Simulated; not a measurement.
# GeI2La2Hf2Si2S2, PBE: a self-consistent calculation at fixed positions

Program: an electronic-structure code (development build), plane waves with its own PAW datasets. The cell is a stack of two films. It was generated, and needn't be a real material.

## Input

Lengths are in Å, energies in eV and positions fractional. Keys for the starting density, mixing and convergence are left out.

```yaml
crystal:
  lattice:
    - [4.135412, -0.044796, -0.038066]
    - [-0.110546, 9.991571, 0.123397]
    - [-0.077746, 0.102127, 8.5753]
  atoms:
    - { symbol: Ge, position: [0.738797, 0.209484, 0.283384] }
    - { symbol: I, position: [0.22647, 0.559585, 0.480791] }
    - { symbol: I, position: [0.25123, 0.868725, 0.093142] }
    - { symbol: La, position: [0.262863, 0.060499, 0.496399] }
    - { symbol: La, position: [0.231931, 0.39059, 0.104427] }
    - { symbol: Hf, position: [0.65296, 0.815953, 0.653807] }
    - { symbol: Hf, position: [0.154935, 0.329102, 0.647492] }
    - { symbol: Si, position: [0.634945, 0.116952, 0.726848] }
    - { symbol: Si, position: [0.134694, 0.208164, 0.894522] }
    - { symbol: S, position: [0.662525, 0.519841, 0.77234] }
    - { symbol: S, position: [0.184432, 0.792613, 0.857665] }
kpoints:
  mp_grid: { grid: [4, 2, 2], shift: [0.5, 0.5, 0.5] }
magnetization:
  spin_polarized: false
scf:
  occupations: { method: fermi_dirac }
  lower_state_search: "off"
hamiltonian:
  pseudopotentials: { kind: paw }
  xc: pbe
basis:
  ecutwfc: 420
```

## Result

- Free energy: -66337.7253 eV per cell, -6030.7023 eV per atom (its zero depends on the PAW datasets)
- Energy extrapolated to zero smearing: -66337.5835 eV per cell
- Valence electrons: 142
- k-points at the start of the run: 8
- Spin: not polarised

Electrons near each atom are the smooth valence density's integral over a sphere (radii in Å: Ge 1.40, I 1.40, La 1.40, Hf 1.40, Si 1.40, S 1.32). The spheres may overlap, only waves up to 11 Å⁻¹ are summed, and the values aren't ionic charges.

| Atom | Electrons |
|---|---|
| Ge 1 | 12.71 |
| I 2 | 15.14 |
| I 3 | 15.22 |
| La 4 | 8.42 |
| La 5 | 8.23 |
| Hf 6 | 23.65 |
| Hf 7 | 23.94 |
| Si 8 | 3.28 |
| Si 9 | 3.39 |
| S 10 | 5.12 |
| S 11 | 5.51 |

Long-wave Fourier components of the smooth valence density, as its integral over the cell times exp(-iG·r), in electrons:

| h k l | d, Å | Re | Im |
|---|---|---|---|
| 0 1 0 | 9.988 | -1.38 | -4.24 |
| 0 0 1 | 8.572 | -29.5 | 25.3 |
| 0 1 1 | 6.583 | -0.20 | 0.77 |
| 0 1 -1 | 6.429 | 20.7 | 12.2 |
| 0 2 0 | 4.994 | -23.0 | 32.3 |
| 0 2 1 | 4.361 | -20.5 | -0.22 |
| 0 0 2 | 4.286 | -4.47 | -42.7 |
| 0 2 -1 | 4.271 | 19.7 | 23.1 |
| 1 0 0 | 4.134 | 0.42 | -26.4 |
| 0 1 2 | 3.973 | 2.05 | 8.92 |
| 0 1 -2 | 3.905 | -10.0 | 15.9 |
| 1 -1 0 | 3.849 | -2.29 | 34.3 |
| 1 1 0 | 3.791 | -19.9 | -2.44 |
| 1 0 -1 | 3.750 | 2.71 | -0.04 |

This state isn't known to be the ground state.
